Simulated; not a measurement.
# Y2N2, a composed functional: a self-consistent calculation at fixed positions

Program: an electronic-structure code (development build), plane waves with its own PAW datasets. The cell is strained, with displaced atoms. It was generated, and needn't be a real material.

## Input

Lengths are in Å, energies in eV and positions fractional. Keys for the starting density, mixing and convergence are left out.

```yaml
crystal:
  lattice:
    - [-2.480516, 0.00427, 2.489032]
    - [2.486078, 0.002494, 2.494594]
    - [-0.001776, 4.974532, 0.006765]
  atoms:
    - { symbol: "Y", position: [0.932355, 0.963611, 0.999999] }
    - { symbol: "Y", position: [0.501508, 0.515862, 0.48634] }
    - { symbol: "N", position: [0.038245, 0.06854, 0.510659] }
    - { symbol: "N", position: [0.528178, 0.532879, 0.99515] }
kpoints:
  mp_grid: { grid: [3, 3, 2], shift: [0, 0, 0] }
magnetization:
  spin_polarized: false
scf:
  occupations: { method: fermi_dirac }
hamiltonian:
  pseudopotentials: { kind: paw }
  xc:
    exchange: hjs_pbesol
    correlation: pbesol
    exx: { coeff: 0.203, omega: 0.17 }
basis:
  ecutwfc: 420
```

## Result

The hybrid ran on the mesh above. Its free energy and density were then corrected to a 5×5×4 mesh, by adding the change that a PBEsol run showed between the two meshes.

- Free energy: -8384.6090 eV per cell, -2096.1522 eV per atom (its zero depends on the PAW datasets)
- Valence electrons: 32
- k-points at the start of the run: 10
- Spin: not polarised

Electrons near each atom are the smooth valence density's integral over a sphere (radii in Å: Y 1.40, N 1.02). The spheres may overlap, only waves up to 11 Å⁻¹ are summed, and the values aren't ionic charges.

| Atom | Electrons |
|---|---|
| Y 1 | 9.09 |
| Y 2 | 8.97 |
| N 3 | 4.79 |
| N 4 | 4.88 |

Long-wave Fourier components of the smooth valence density, as its integral over the cell times exp(-iG·r), in electrons:

| h k l | d, Å | Re | Im |
|---|---|---|---|
| 0 0 1 | 4.974 | 0.06 | -0.23 |
| 0 1 0 | 3.522 | -0.41 | 1.17 |
| 1 0 0 | 3.514 | -0.59 | 2.37 |
| 0 1 1 | 2.876 | 3.57 | 3.31 |
| 1 0 1 | 2.873 | 2.97 | 4.00 |
| 0 1 -1 | 2.873 | 3.33 | 2.23 |
| 1 0 -1 | 2.867 | 2.88 | 2.89 |
| 1 1 0 | 2.492 | 12.4 | -0.95 |
| 0 0 2 | 2.487 | 14.1 | 0.48 |
| 1 -1 0 | 2.483 | 14.0 | 1.82 |
| 1 1 1 | 2.230 | -0.23 | 2.93 |
| 1 1 -1 | 2.225 | -0.40 | 3.15 |
| 1 -1 1 | 2.223 | 0.06 | -0.11 |
| 1 -1 -1 | 2.221 | 0.07 | 0.05 |

This state isn't known to be the ground state.
